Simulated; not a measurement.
# W2Yb2, r2SCAN: a self-consistent calculation at fixed positions

Program: an electronic-structure code (development build), plane waves with its own PAW datasets. The cell is a known structure type with other elements put in, then strained and with its atoms displaced. It was generated, and needn't be a real material.

## Input

Lengths are in Å, energies in eV and positions fractional. Keys for the starting density, mixing and convergence are left out.

```yaml
crystal:
  lattice:
    - [5.041166, 0.002656, 0.006743]
    - [0.003212, 6.202934, -1.0e-05]
    - [0.037616, 8.0e-06, 5.403475]
  atoms:
    - { symbol: W, position: [0.993356, 0.168397, 0.233208] }
    - { symbol: W, position: [0.994648, 0.839555, 0.749131] }
    - { symbol: Yb, position: [0.503672, 0.689831, 0.237299] }
    - { symbol: Yb, position: [0.519584, 0.310668, 0.742615] }
kpoints:
  mp_grid: { grid: [4, 3, 4], shift: [0.5, 0.5, 0.0] }
magnetization:
  spin_polarized: false
scf:
  occupations: { method: fermi_dirac }
  lower_state_search: standard
hamiltonian:
  pseudopotentials: { kind: paw }
  xc: r2scan
basis:
  ecutwfc: 500
```

## Result

- Free energy: -48394.5310 eV per cell, -12098.6328 eV per atom (its zero depends on the PAW datasets)
- Energy extrapolated to zero smearing: -48394.3310 eV per cell
- Valence electrons: 76
- k-points at the start of the run: 24
- Spin: not polarised

Electrons near each atom are the smooth valence density's integral over a sphere (radii in Å: W 1.40, Yb 1.40). The spheres may overlap, only waves up to 11 Å⁻¹ are summed, and the values aren't ionic charges.

| Atom | Electrons |
|---|---|
| W 1 | 11.74 |
| W 2 | 11.74 |
| Yb 3 | 21.81 |
| Yb 4 | 21.82 |

Long-wave Fourier components of the smooth valence density, as its integral over the cell times exp(-iG·r), in electrons:

| h k l | d, Å | Re | Im |
|---|---|---|---|
| 0 1 0 | 6.203 | -3.67 | -0.28 |
| 0 0 1 | 5.403 | 1.85 | 0.11 |
| 1 0 0 | 5.041 | -18.8 | 3.83 |
| 0 1 -1 | 4.074 | -18.6 | 0.93 |
| 0 1 1 | 4.074 | 19.0 | 1.67 |
| 1 1 0 | 3.914 | 25.1 | -1.03 |
| 1 -1 0 | 3.910 | 21.5 | -0.26 |
| 1 0 1 | 3.701 | -1.46 | 0.12 |
| 1 0 -1 | 3.671 | 2.02 | -0.18 |
| 1 1 1 | 3.180 | -43.1 | -0.51 |
| 1 -1 1 | 3.177 | 45.5 | 1.32 |
| 1 1 -1 | 3.160 | 43.9 | -4.80 |
| 1 -1 -1 | 3.158 | -44.0 | 4.15 |
| 0 2 0 | 3.102 | -31.2 | 0.42 |

This state isn't known to be the ground state.
